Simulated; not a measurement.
# OsMgBa2O6, PBE +U: a self-consistent calculation at fixed positions

Program: an electronic-structure code (development build), plane waves with its own PAW datasets. The cell is a known structure type with other elements put in, at an estimated volume. It was generated, and needn't be a real material.

## Input

Lengths are in Å, energies in eV and positions fractional. Keys for the starting density, mixing and convergence are left out.

```yaml
crystal:
  lattice:
    - [0.0, 4.03089473, 4.03089473]
    - [4.03089473, 0.0, 4.03089473]
    - [4.03089473, 4.03089473, 0.0]
  atoms:
    - { symbol: Os, position: [0.0, 0.0, 0.0], spin: 2.0 }
    - { symbol: Mg, position: [0.5, 0.5, 0.5] }
    - { symbol: Ba, position: [0.25, 0.25, 0.25] }
    - { symbol: Ba, position: [0.75, 0.75, 0.75] }
    - { symbol: O, position: [0.760488073, 0.239511927, 0.239511927] }
    - { symbol: O, position: [0.239511927, 0.760488073, 0.760488073] }
    - { symbol: O, position: [0.239511927, 0.760488073, 0.239511927] }
    - { symbol: O, position: [0.760488073, 0.239511927, 0.760488073] }
    - { symbol: O, position: [0.239511927, 0.239511927, 0.760488073] }
    - { symbol: O, position: [0.760488073, 0.760488073, 0.239511927] }
kpoints:
  mp_grid: { grid: [4, 4, 4], shift: [0.0, 0.0, 0.0] }
magnetization:
  spin_polarized: true
scf:
  occupations: { method: fermi_dirac }
hamiltonian:
  pseudopotentials: { kind: paw }
  xc: pbe
  hubbard:
    projectors: all-electron-ortho-atomic
    sites: [{ species: Os, l: d, u_eff: 3.84 }]
basis:
  ecutwfc: 420
```

## Result

- Free energy: -28615.3970 eV per cell, -2861.5397 eV per atom (its zero depends on the PAW datasets)
- Energy extrapolated to zero smearing: -28615.3383 eV per cell
- Valence electrons: 82
- k-points at the start of the run: 8
- Spin: collinear
- Total spin moment of the cell: about 2.0 μB

Electrons near each atom are the smooth valence density's integral over a sphere (radii in Å: Os 1.40, Mg 1.40, Ba 1.40, O 0.95). The spheres may overlap, only waves up to 11 Å⁻¹ are summed, and the values aren't ionic charges. The spin moments are the program's own, from other spheres that don't overlap.

| Atom | Electrons | Spin moment, μB |
|---|---|---|
| Os 1 | 15.75 | 0.97 |
| Mg 2 | 9.54 | 0.00 |
| Ba 3 | 7.42 | 0.01 |
| Ba 4 | 7.42 | 0.01 |
| O 5 | 5.72 | 0.05 |
| O 6 | 5.72 | 0.05 |
| O 7 | 5.72 | 0.05 |
| O 8 | 5.72 | 0.05 |
| O 9 | 5.72 | 0.05 |
| O 10 | 5.72 | 0.05 |

Eigenvalues of the Hubbard occupation matrices (spin up; spin down):

- Os 1 5d: 0.47 0.47 0.88 0.88 0.88; 0.41 0.41 0.41 0.44 0.44

Long-wave Fourier components of the smooth valence density, as its integral over the cell times exp(-iG·r), in electrons:

| h k l | d, Å | Re | Im |
|---|---|---|---|
| 0 0 1 | 4.654 | 5.90 | 0.00 |
| 0 1 0 | 4.654 | 5.90 | 0.00 |
| 1 0 0 | 4.654 | 5.90 | 0.00 |
| 1 1 1 | 4.654 | 5.90 | 0.00 |
| 0 1 1 | 4.031 | 18.9 | 0.00 |
| 1 0 1 | 4.031 | 18.9 | 0.00 |
| 1 1 0 | 4.031 | 18.9 | 0.00 |
| 0 1 -1 | 2.850 | 12.9 | 0.00 |
| 1 0 -1 | 2.850 | 12.9 | 0.00 |
| 1 1 2 | 2.850 | 12.9 | 0.00 |
| 1 2 1 | 2.850 | 12.9 | 0.00 |
| 1 -1 0 | 2.850 | 12.9 | 0.00 |
| 2 1 1 | 2.850 | 12.9 | 0.00 |
| 0 0 2 | 2.327 | -12.6 | 0.00 |

This state isn't known to be the ground state.
